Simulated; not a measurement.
# Si6F24, PBE: a self-consistent calculation at fixed positions

Program: an electronic-structure code (development build), plane waves with its own PAW datasets. The cell is a slab in vacuum. It was generated, and needn't be a real material.

## Input

Lengths are in Å, energies in eV and positions fractional. Keys for the starting density, mixing and convergence are left out.

```yaml
crystal:
  lattice:
    - [4.70336, 0.0, 0.0]
    - [-1.462233, -4.541046, 0.0]
    - [0.0, 0.0, 39.29648948]
  atoms:
    - { symbol: Si, position: [0.237581, 0.250296, 0.25160319] }
    - { symbol: Si, position: [0.756616, 0.738233, 0.35247347] }
    - { symbol: Si, position: [0.225625, 0.216561, 0.44527988] }
    - { symbol: Si, position: [0.737719, 0.715728, 0.55164116] }
    - { symbol: Si, position: [0.211704, 0.182213, 0.64890606] }
    - { symbol: Si, position: [0.700094, 0.678634, 0.75236188] }
    - { symbol: F, position: [0.399462, 0.437811, 0.28351759] }
    - { symbol: F, position: [0.887746, 0.886649, 0.38542378] }
    - { symbol: F, position: [0.418612, 0.388803, 0.48131846] }
    - { symbol: F, position: [0.909876, 0.876755, 0.58557406] }
    - { symbol: F, position: [0.427467, 0.384636, 0.67894328] }
    - { symbol: F, position: [0.848422, 0.826636, 0.78369569] }
    - { symbol: F, position: [0.415961, 0.411612, 0.21630431] }
    - { symbol: F, position: [0.922225, 0.903871, 0.31941737] }
    - { symbol: F, position: [0.425119, 0.405893, 0.41762339] }
    - { symbol: F, position: [0.900247, 0.894461, 0.51688309] }
    - { symbol: F, position: [0.370876, 0.349463, 0.61982603] }
    - { symbol: F, position: [0.88607, 0.842563, 0.71877936] }
    - { symbol: F, position: [0.891583, 0.257313, 0.2493968] }
    - { symbol: F, position: [0.399962, 0.721825, 0.35258349] }
    - { symbol: F, position: [0.865518, 0.18461, 0.45150889] }
    - { symbol: F, position: [0.385607, 0.697551, 0.54843187] }
    - { symbol: F, position: [0.897281, 0.185358, 0.64868516] }
    - { symbol: F, position: [0.405259, 0.687414, 0.74535678] }
    - { symbol: F, position: [0.248002, 0.908529, 0.25098791] }
    - { symbol: F, position: [0.75421, 0.414985, 0.35214848] }
    - { symbol: F, position: [0.209699, 0.872045, 0.45134978] }
    - { symbol: F, position: [0.742691, 0.348813, 0.55071697] }
    - { symbol: F, position: [0.229431, 0.831592, 0.64882058] }
    - { symbol: F, position: [0.66653, 0.305735, 0.75301694] }
kpoints:
  mp_grid: { grid: [4, 4, 1], shift: [0.5, 0.0, 0.0] }
magnetization:
  spin_polarized: false
scf:
  occupations: { method: fermi_dirac }
  lower_state_search: "off"
hamiltonian:
  pseudopotentials: { kind: paw }
  xc: pbe
efield:
  axis: 3
  dipole_correction: true
basis:
  ecutwfc: 420
```

## Result

- Free energy: -23238.8510 eV per cell, -774.6284 eV per atom (its zero depends on the PAW datasets)
- Energy extrapolated to zero smearing: -23238.8510 eV per cell
- Valence electrons: 192
- k-points at the start of the run: 8
- Spin: not polarised

Electrons near each atom are the smooth valence density's integral over a sphere (radii in Å: Si 1.40, F 0.96). The spheres may overlap, only waves up to 11 Å⁻¹ are summed, and the values aren't ionic charges.

| Atom | Electrons |
|---|---|
| Si 1 | 6.98 |
| Si 2 | 8.54 |
| Si 3 | 6.96 |
| Si 4 | 6.39 |
| Si 5 | 8.77 |
| Si 6 | 9.00 |
| F 7 | 6.78 |
| F 8 | 6.84 |
| F 9 | 6.70 |
| F 10 | 6.75 |
| F 11 | 6.75 |
| F 12 | 6.85 |
| F 13 | 6.72 |
| F 14 | 6.78 |
| F 15 | 6.81 |
| F 16 | 6.73 |
| F 17 | 6.89 |
| F 18 | 6.76 |
| F 19 | 6.75 |
| F 20 | 6.76 |
| F 21 | 6.73 |
| F 22 | 6.75 |
| F 23 | 6.86 |
| F 24 | 6.91 |
| F 25 | 6.75 |
| F 26 | 6.83 |
| F 27 | 6.75 |
| F 28 | 6.69 |
| F 29 | 6.73 |
| F 30 | 6.71 |

Long-wave Fourier components of the smooth valence density, as its integral over the cell times exp(-iG·r), in electrons:

| h k l | d, Å | Re | Im |
|---|---|---|---|
| 0 0 1 | 39.297 | -97.8 | 0.33 |
| 0 0 2 | 19.648 | -29.4 | 0.07 |
| 0 0 3 | 13.099 | 20.9 | -0.86 |
| 0 0 4 | 9.824 | 24.1 | 1.50 |
| 0 0 5 | 7.859 | 2.43 | -1.86 |
| 0 0 6 | 6.549 | -20.2 | 1.64 |
| 0 0 7 | 5.614 | -15.1 | -0.41 |
| 0 0 8 | 4.912 | 17.2 | -1.13 |
| 0 1 0 | 4.541 | -3.48 | 3.53 |
| 0 1 1 | 4.511 | -11.7 | 3.24 |
| 0 1 -1 | 4.511 | 8.96 | -5.92 |
| 1 0 0 | 4.477 | -4.15 | 3.69 |
| 1 0 1 | 4.448 | -13.2 | -0.48 |
| 1 0 -1 | 4.448 | 10.5 | -1.41 |

This state isn't known to be the ground state.
